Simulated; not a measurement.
# Co19Dy4, PBE: a self-consistent calculation at fixed positions

Program: an electronic-structure code (development build), plane waves with its own PAW datasets. The cell is a crystal's, with a point defect. It was generated, and needn't be a real material.

## Input

Lengths are in Å, energies in eV and positions fractional. Keys for the starting density, mixing and convergence are left out.

```yaml
crystal:
  lattice:
    - [2.603212, 4.512652, -7.856407]
    - [-2.433463, 4.480684, 3.963434]
    - [5.141186, 0.140129, 3.982869]
  atoms:
    - { symbol: Co, position: [0.258227, 0.771261, 0.268298] }
    - { symbol: Co, position: [0.998438, 0.982669, 0.500234] }
    - { symbol: Co, position: [0.749876, 0.241104, 0.740489] }
    - { symbol: Co, position: [0.508236, 0.502792, 0.022986] }
    - { symbol: Co, position: [0.121893, 0.383178, 0.386694] }
    - { symbol: Co, position: [0.616793, 0.875837, 0.85246] }
    - { symbol: Co, position: [0.374671, 0.132825, 0.118671] }
    - { symbol: Co, position: [0.859661, 0.618024, 0.621227] }
    - { symbol: Co, position: [0.976361, 0.505046, 0.991756] }
    - { symbol: Co, position: [0.49354, 0.004923, 0.495922] }
    - { symbol: Co, position: [0.261116, 0.245489, 0.760465] }
    - { symbol: Co, position: [0.763043, 0.761604, 0.239935] }
    - { symbol: Dy, position: [0.017668, 0.019085, 0.001339] }
    - { symbol: Dy, position: [0.515206, 0.49814, 0.510258] }
    - { symbol: Dy, position: [0.247473, 0.750016, 0.741416] }
    - { symbol: Dy, position: [0.751316, 0.261427, 0.230623] }
    - { symbol: Co, position: [0.499016, 0.159548, 0.827222] }
    - { symbol: Co, position: [0.230487, 0.417891, 0.081949] }
    - { symbol: Co, position: [0.747453, 0.935613, 0.581743] }
    - { symbol: Co, position: [0.245431, 0.071434, 0.434085] }
    - { symbol: Co, position: [0.743551, 0.582078, 0.906182] }
    - { symbol: Co, position: [0.518846, 0.834952, 0.173575] }
    - { symbol: Co, position: [0.001704, 0.3306, 0.670385] }
kpoints:
  mp_grid: { grid: [2, 3, 3], shift: [0.5, 0.5, 0.0] }
magnetization:
  spin_polarized: false
scf:
  occupations: { method: fermi_dirac }
  lower_state_search: "off"
hamiltonian:
  pseudopotentials: { kind: paw }
  xc: pbe
basis:
  ecutwfc: 420
```

## Result

- Free energy: -139798.3808 eV per cell, -6078.1905 eV per atom (its zero depends on the PAW datasets)
- Energy extrapolated to zero smearing: -139796.0204 eV per cell
- Valence electrons: 403
- k-points at the start of the run: 9
- Spin: not polarised

Electrons near each atom are the smooth valence density's integral over a sphere (radii in Å: Co 1.39, Dy 1.40). The spheres may overlap, only waves up to 11 Å⁻¹ are summed, and the values aren't ionic charges.

| Atom | Electrons |
|---|---|
| Co 1 | 16.56 |
| Co 2 | 16.56 |
| Co 3 | 16.80 |
| Co 4 | 16.65 |
| Co 5 | 16.53 |
| Co 6 | 16.78 |
| Co 7 | 16.72 |
| Co 8 | 16.70 |
| Co 9 | 16.59 |
| Co 10 | 16.78 |
| Co 11 | 16.69 |
| Co 12 | 16.59 |
| Dy 13 | 17.88 |
| Dy 14 | 17.87 |
| Dy 15 | 17.88 |
| Dy 16 | 17.85 |
| Co 17 | 16.77 |
| Co 18 | 16.62 |
| Co 19 | 16.76 |
| Co 20 | 16.77 |
| Co 21 | 16.83 |
| Co 22 | 16.64 |
| Co 23 | 16.67 |

Long-wave Fourier components of the smooth valence density, as its integral over the cell times exp(-iG·r), in electrons:

| h k l | d, Å | Re | Im |
|---|---|---|---|
| 1 0 0 | 8.711 | -16.6 | 4.90 |
| 0 0 1 | 6.241 | 3.74 | 18.0 |
| 0 1 0 | 6.193 | 11.6 | -15.0 |
| 1 0 -1 | 5.871 | 8.03 | -7.93 |
| 1 -1 0 | 5.845 | 5.02 | 5.33 |
| 1 -1 -1 | 4.747 | -8.91 | 2.54 |
| 1 0 1 | 4.532 | -42.1 | 12.4 |
| 1 1 0 | 4.507 | -47.8 | -21.1 |
| 0 1 1 | 4.427 | -14.3 | -5.41 |
| 0 1 -1 | 4.365 | -51.3 | 4.29 |
| 2 0 0 | 4.356 | -16.3 | -6.32 |
| 2 0 -1 | 4.127 | 8.67 | -8.88 |
| 2 -1 0 | 4.123 | 4.87 | 13.2 |
| 2 -1 -1 | 3.950 | -10.6 | -7.07 |

This state isn't known to be the ground state.
